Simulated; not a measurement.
# Zn13Co, PBE: a self-consistent calculation at fixed positions

Program: an electronic-structure code (development build), plane waves with its own PAW datasets. The cell is a known structure type with other elements put in, then strained and with its atoms displaced. It was generated, and needn't be a real material.

## Input

Lengths are in Å, energies in eV and positions fractional. Keys for the starting density, mixing and convergence are left out.

```yaml
crystal:
  lattice:
    - [3.467849, 3.750983, 3.947091]
    - [3.502161, -3.753608, 3.918668]
    - [3.084423, -0.02893, -4.062048]
  atoms:
    - { symbol: Zn, position: [0.998589, 0.963329, 0.986345] }
    - { symbol: Co, position: [0.032645, 0.975257, 0.461063] }
    - { symbol: Zn, position: [0.636092, 0.595394, 0.94544] }
    - { symbol: Zn, position: [0.418745, 0.361616, 0.059726] }
    - { symbol: Zn, position: [0.18882, 0.187435, 0.267383] }
    - { symbol: Zn, position: [0.788185, 0.811796, 0.623668] }
    - { symbol: Zn, position: [0.378875, 0.751206, 0.287151] }
    - { symbol: Zn, position: [0.23343, 0.644821, 0.70453] }
    - { symbol: Zn, position: [0.622231, 0.185255, 0.720264] }
    - { symbol: Zn, position: [0.734328, 0.4219, 0.367431] }
    - { symbol: Zn, position: [0.415181, 0.93656, 0.844087] }
    - { symbol: Zn, position: [0.016934, 0.641993, 0.161805] }
    - { symbol: Zn, position: [0.655385, 0.985106, 0.252551] }
    - { symbol: Zn, position: [0.972013, 0.309376, 0.81652] }
kpoints:
  mp_grid: { grid: [3, 3, 4], shift: [0.5, 0.0, 0.0] }
magnetization:
  spin_polarized: false
scf:
  occupations: { method: gaussian, width: 0.1956 }
  lower_state_search: "off"
hamiltonian:
  pseudopotentials: { kind: paw }
  xc: pbe
basis:
  ecutwfc: 420
```

## Result

- Free energy: -48271.3832 eV per cell, -3447.9559 eV per atom (its zero depends on the PAW datasets)
- Energy extrapolated to zero smearing: -48271.3380 eV per cell
- Valence electrons: 173
- k-points at the start of the run: 19
- Spin: not polarised

Electrons near each atom are the smooth valence density's integral over a sphere (radii in Å: Zn 1.40, Co 1.39). The spheres may overlap, only waves up to 11 Å⁻¹ are summed, and the values aren't ionic charges.

| Atom | Electrons |
|---|---|
| Zn 1 | 11.74 |
| Co 2 | 16.93 |
| Zn 3 | 11.68 |
| Zn 4 | 11.61 |
| Zn 5 | 11.41 |
| Zn 6 | 11.66 |
| Zn 7 | 11.54 |
| Zn 8 | 11.41 |
| Zn 9 | 11.56 |
| Zn 10 | 11.32 |
| Zn 11 | 11.51 |
| Zn 12 | 11.49 |
| Zn 13 | 11.60 |
| Zn 14 | 11.46 |

Long-wave Fourier components of the smooth valence density, as its integral over the cell times exp(-iG·r), in electrons:

| h k l | d, Å | Re | Im |
|---|---|---|---|
| 0 1 0 | 6.075 | 16.6 | 10.6 |
| 1 0 0 | 6.059 | 6.77 | 4.51 |
| 1 1 0 | 5.154 | 16.3 | -0.66 |
| 0 0 1 | 5.002 | 7.54 | -4.88 |
| 1 0 -1 | 4.117 | -4.75 | -3.57 |
| 0 1 -1 | 4.078 | -14.4 | -4.29 |
| 1 1 -1 | 4.000 | -6.78 | -3.16 |
| 1 -1 0 | 3.752 | 6.73 | -3.62 |
| 0 1 1 | 3.676 | -12.9 | -4.38 |
| 1 0 1 | 3.642 | -19.0 | -9.09 |
| 1 1 1 | 3.284 | -11.9 | 0.87 |
| 1 2 0 | 3.127 | -4.64 | 10.8 |
| 2 1 0 | 3.121 | 6.14 | -9.02 |
| 0 2 0 | 3.037 | 3.87 | 6.03 |

This state isn't known to be the ground state.
